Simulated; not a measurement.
# F8Be6Sr2, r2SCAN: a self-consistent calculation at fixed positions

Program: an electronic-structure code (development build), plane waves with its own PAW datasets. The cell is a slab in vacuum. It was generated, and needn't be a real material.

## Input

Lengths are in Å, energies in eV and positions fractional. Keys for the starting density, mixing and convergence are left out.

```yaml
crystal:
  lattice:
    - [9.25045, 0.0, 0.0]
    - [0.006906, 4.753777, 0.0]
    - [0.0, 0.0, 16.581132]
  atoms:
    - { symbol: F, position: [0.241177, 0.070137, 0.124532] }
    - { symbol: F, position: [0.743868, 0.582594, 0.045693] }
    - { symbol: Be, position: [0.99153, 0.585655, 0.211356] }
    - { symbol: Be, position: [0.499903, 0.573858, 0.205765] }
    - { symbol: F, position: [0.999345, 0.917794, 0.03904] }
    - { symbol: F, position: [0.490608, 0.923029, 0.205947] }
    - { symbol: F, position: [0.008489, 0.415462, 0.12161] }
    - { symbol: F, position: [0.500224, 0.911746, 0.03766] }
    - { symbol: F, position: [0.002318, 0.915646, 0.204822] }
    - { symbol: F, position: [0.500987, 0.3992, 0.119808] }
    - { symbol: Sr, position: [0.248887, 0.571273, 0.040793] }
    - { symbol: Sr, position: [0.747547, 0.085859, 0.126806] }
    - { symbol: Be, position: [0.561484, 0.58114, 0.043076] }
    - { symbol: Be, position: [0.941958, 0.577825, 0.044346] }
    - { symbol: Be, position: [0.07246, 0.089903, 0.124922] }
    - { symbol: Be, position: [0.427324, 0.083276, 0.121804] }
kpoints:
  mp_grid: { grid: [2, 4, 1], shift: [0.0, 0.0, 0.0] }
magnetization:
  spin_polarized: false
scf:
  occupations: { method: fermi_dirac }
  lower_state_search: "off"
hamiltonian:
  pseudopotentials: { kind: paw }
  xc: r2scan
basis:
  ecutwfc: 500
```

## Result

- Free energy: -14149.5176 eV per cell, -884.3448 eV per atom (its zero depends on the PAW datasets)
- Energy extrapolated to zero smearing: -14149.4317 eV per cell
- Valence electrons: 88
- k-points at the start of the run: 6
- Spin: not polarised

Electrons near each atom are the smooth valence density's integral over a sphere (radii in Å: F 0.96, Be 1.31, Sr 1.40). The spheres may overlap, only waves up to 11 Å⁻¹ are summed, and the values aren't ionic charges.

| Atom | Electrons |
|---|---|
| F 1 | 6.81 |
| F 2 | 6.76 |
| Be 3 | 2.75 |
| Be 4 | 2.58 |
| F 5 | 6.75 |
| F 6 | 6.76 |
| F 7 | 6.86 |
| F 8 | 6.76 |
| F 9 | 6.79 |
| F 10 | 6.87 |
| Sr 11 | 8.07 |
| Sr 12 | 7.99 |
| Be 13 | 3.26 |
| Be 14 | 2.93 |
| Be 15 | 3.88 |
| Be 16 | 3.36 |

Long-wave Fourier components of the smooth valence density, as its integral over the cell times exp(-iG·r), in electrons:

| h k l | d, Å | Re | Im |
|---|---|---|---|
| 0 0 1 | 16.581 | 62.1 | -49.7 |
| 1 0 0 | 9.250 | 0.05 | -0.81 |
| 0 0 2 | 8.291 | 14.2 | -56.3 |
| 1 0 1 | 8.078 | -0.27 | -0.94 |
| 1 0 -1 | 8.078 | 0.08 | -0.45 |
| 1 0 2 | 6.174 | -0.64 | -0.56 |
| 1 0 -2 | 6.174 | -0.13 | -0.07 |
| 0 0 3 | 5.527 | -10.0 | -30.7 |
| 0 1 0 | 4.754 | 8.46 | 6.22 |
| 1 0 3 | 4.745 | -0.55 | 0.21 |
| 1 0 -3 | 4.745 | -0.63 | 0.24 |
| 2 0 0 | 4.625 | 16.8 | -1.46 |
| 0 1 1 | 4.570 | 1.88 | -4.83 |
| 0 1 -1 | 4.570 | 1.02 | 14.1 |

This state isn't known to be the ground state.
